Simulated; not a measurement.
# P6Sn2Re2H, a composed functional: a self-consistent calculation at fixed positions

Program: an electronic-structure code (development build), plane waves with its own PAW datasets. The cell is a crystal's, with a point defect. It was generated, and needn't be a real material.

## Input

Lengths are in Å, energies in eV and positions fractional. Keys for the starting density, mixing and convergence are left out.

```yaml
crystal:
  lattice:
    - [0.004535, 6.611765, 0.092169]
    - [6.703131, 0.004535, -0.022462]
    - [3.369716, 3.242974, -4.651354]
  atoms:
    - { symbol: P, position: [0.251141, 0.209153, 0.523162] }
    - { symbol: P, position: [0.722381, 0.746253, 0.528592] }
    - { symbol: P, position: [0.299998, 0.280575, 0.94588] }
    - { symbol: P, position: [0.220162, 0.741894, 0.021691] }
    - { symbol: P, position: [0.736922, 0.756169, 0.04353] }
    - { symbol: P, position: [0.757085, 0.217625, 0.013989] }
    - { symbol: Sn, position: [0.2521, 0.722304, 0.507745] }
    - { symbol: Sn, position: [0.747184, 0.237011, 0.48335] }
    - { symbol: Re, position: [0.004927, 0.015622, 0.016883] }
    - { symbol: Re, position: [0.518683, 0.4969, 0.004259] }
    - { symbol: H, position: [0.507132, 0.543251, 0.522168] }
kpoints:
  mp_grid: { grid: [4, 4, 4], shift: [0.0, 0.5, 0.5] }
magnetization:
  spin_polarized: false
scf:
  occupations: { method: gaussian, width: 0.0391 }
  lower_state_search: "off"
hamiltonian:
  pseudopotentials: { kind: paw }
  xc: { exchange: rpw86, correlation: pbe }
basis:
  ecutwfc: 420
```

## Result

- Free energy: -38654.2006 eV per cell, -3514.0182 eV per atom (its zero depends on the PAW datasets)
- Energy extrapolated to zero smearing: -38654.1990 eV per cell
- Valence electrons: 89
- k-points at the start of the run: 32
- Spin: not polarised

Electrons near each atom are the smooth valence density's integral over a sphere (radii in Å: P 1.39, Sn 1.40, Re 1.40, H 0.66). The spheres may overlap, only waves up to 11 Å⁻¹ are summed, and the values aren't ionic charges.

| Atom | Electrons |
|---|---|
| P 1 | 4.55 |
| P 2 | 4.75 |
| P 3 | 4.69 |
| P 4 | 4.49 |
| P 5 | 4.53 |
| P 6 | 4.87 |
| Sn 7 | 12.03 |
| Sn 8 | 11.98 |
| Re 9 | 14.26 |
| Re 10 | 13.89 |
| H 11 | 0.62 |

Long-wave Fourier components of the smooth valence density, as its integral over the cell times exp(-iG·r), in electrons:

| h k l | d, Å | Re | Im |
|---|---|---|---|
| 1 0 0 | 5.473 | -2.36 | 1.22 |
| 0 1 1 | 5.469 | 1.26 | -2.96 |
| 0 1 0 | 5.434 | -1.11 | -1.06 |
| 1 0 1 | 5.332 | 4.91 | -0.14 |
| 1 1 1 | 4.710 | 7.30 | -4.89 |
| 1 -1 0 | 4.703 | 8.87 | 2.08 |
| 0 0 1 | 4.685 | 6.95 | -1.45 |
| 1 -1 -1 | 3.361 | 30.4 | -3.22 |
| 0 2 1 | 3.352 | 30.0 | 3.50 |
| 1 1 0 | 3.347 | 32.2 | 0.81 |
| 2 0 1 | 3.305 | 30.2 | -2.37 |
| 1 1 2 | 3.297 | 31.1 | -0.55 |
| 1 -1 1 | 3.279 | 30.3 | -1.73 |
| 1 -2 -1 | 2.862 | -1.11 | 3.96 |

This state isn't known to be the ground state.
